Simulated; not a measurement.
# I2Li2O4H8, PBE: a self-consistent calculation at fixed positions

Program: an electronic-structure code (development build), plane waves with its own PAW datasets. The cell is strained, with displaced atoms. It was generated, and needn't be a real material.

## Input

Lengths are in Å, energies in eV and positions fractional. Keys for the starting density, mixing and convergence are left out.

```yaml
crystal:
  lattice:
    - [5.595906, -0.040922, -0.152325]
    - [2.693419, 6.465862, 0.029676]
    - [0.958392, 3.274265, 6.104116]
  atoms:
    - { symbol: I, position: [0.256462, 0.137093, 0.219899] }
    - { symbol: I, position: [0.738824, 0.876175, 0.766962] }
    - { symbol: Li, position: [0.301538, 0.397024, 0.481708] }
    - { symbol: Li, position: [0.697369, 0.591067, 0.520422] }
    - { symbol: O, position: [0.984417, 0.710892, 0.303753] }
    - { symbol: O, position: [0.022876, 0.297005, 0.687552] }
    - { symbol: O, position: [0.611195, 0.483293, 0.303148] }
    - { symbol: O, position: [0.396651, 0.521068, 0.698019] }
    - { symbol: H, position: [0.978006, 0.714098, 0.162929] }
    - { symbol: H, position: [0.016466, 0.289854, 0.832537] }
    - { symbol: H, position: [0.066881, 0.823976, 0.284726] }
    - { symbol: H, position: [0.930405, 0.176965, 0.71419] }
    - { symbol: H, position: [0.562931, 0.627302, 0.178392] }
    - { symbol: H, position: [0.428145, 0.373361, 0.829609] }
    - { symbol: H, position: [0.726402, 0.357405, 0.263132] }
    - { symbol: H, position: [0.265865, 0.642551, 0.731793] }
kpoints:
  mp_grid: { grid: [4, 3, 3], shift: [0.0, 0.5, 0.5] }
magnetization:
  spin_polarized: false
scf:
  occupations: { method: fermi_dirac }
  lower_state_search: "off"
hamiltonian:
  pseudopotentials: { kind: paw }
  xc: pbe
basis:
  ecutwfc: 420
```

## Result

- Free energy: -17839.1022 eV per cell, -1114.9439 eV per atom (its zero depends on the PAW datasets)
- Energy extrapolated to zero smearing: -17839.1022 eV per cell
- Valence electrons: 72
- k-points at the start of the run: 19
- Spin: not polarised

Electrons near each atom are the smooth valence density's integral over a sphere (radii in Å: I 1.40, Li 1.40, O 0.95, H 0.66). The spheres may overlap, only waves up to 11 Å⁻¹ are summed, and the values aren't ionic charges.

| Atom | Electrons |
|---|---|
| I 1 | 15.12 |
| I 2 | 15.12 |
| Li 3 | 2.86 |
| Li 4 | 2.94 |
| O 5 | 5.97 |
| O 6 | 5.91 |
| O 7 | 6.01 |
| O 8 | 5.99 |
| H 9 | 1.02 |
| H 10 | 1.00 |
| H 11 | 0.94 |
| H 12 | 0.80 |
| H 13 | 1.19 |
| H 14 | 1.07 |
| H 15 | 0.90 |
| H 16 | 0.95 |

Long-wave Fourier components of the smooth valence density, as its integral over the cell times exp(-iG·r), in electrons:

| h k l | d, Å | Re | Im |
|---|---|---|---|
| 0 0 1 | 6.075 | -7.28 | 0.11 |
| 0 1 1 | 5.774 | 0.72 | 0.08 |
| 0 1 0 | 5.669 | 0.04 | -0.74 |
| 1 0 0 | 5.162 | 0.59 | -0.07 |
| 1 1 0 | 4.816 | -15.0 | 0.41 |
| 1 1 1 | 4.569 | -16.1 | -0.10 |
| 1 0 -1 | 4.126 | 16.8 | -0.38 |
| 1 0 1 | 3.766 | -15.9 | -1.56 |
| 0 1 2 | 3.470 | -16.2 | -1.21 |
| 0 1 -1 | 3.402 | 16.1 | -1.03 |
| 1 -1 -1 | 3.387 | 31.5 | 0.14 |
| 1 2 1 | 3.381 | 0.98 | -0.46 |
| 1 1 -1 | 3.287 | 6.69 | -0.25 |
| 1 -1 0 | 3.259 | 23.6 | 0.67 |

This state isn't known to be the ground state.
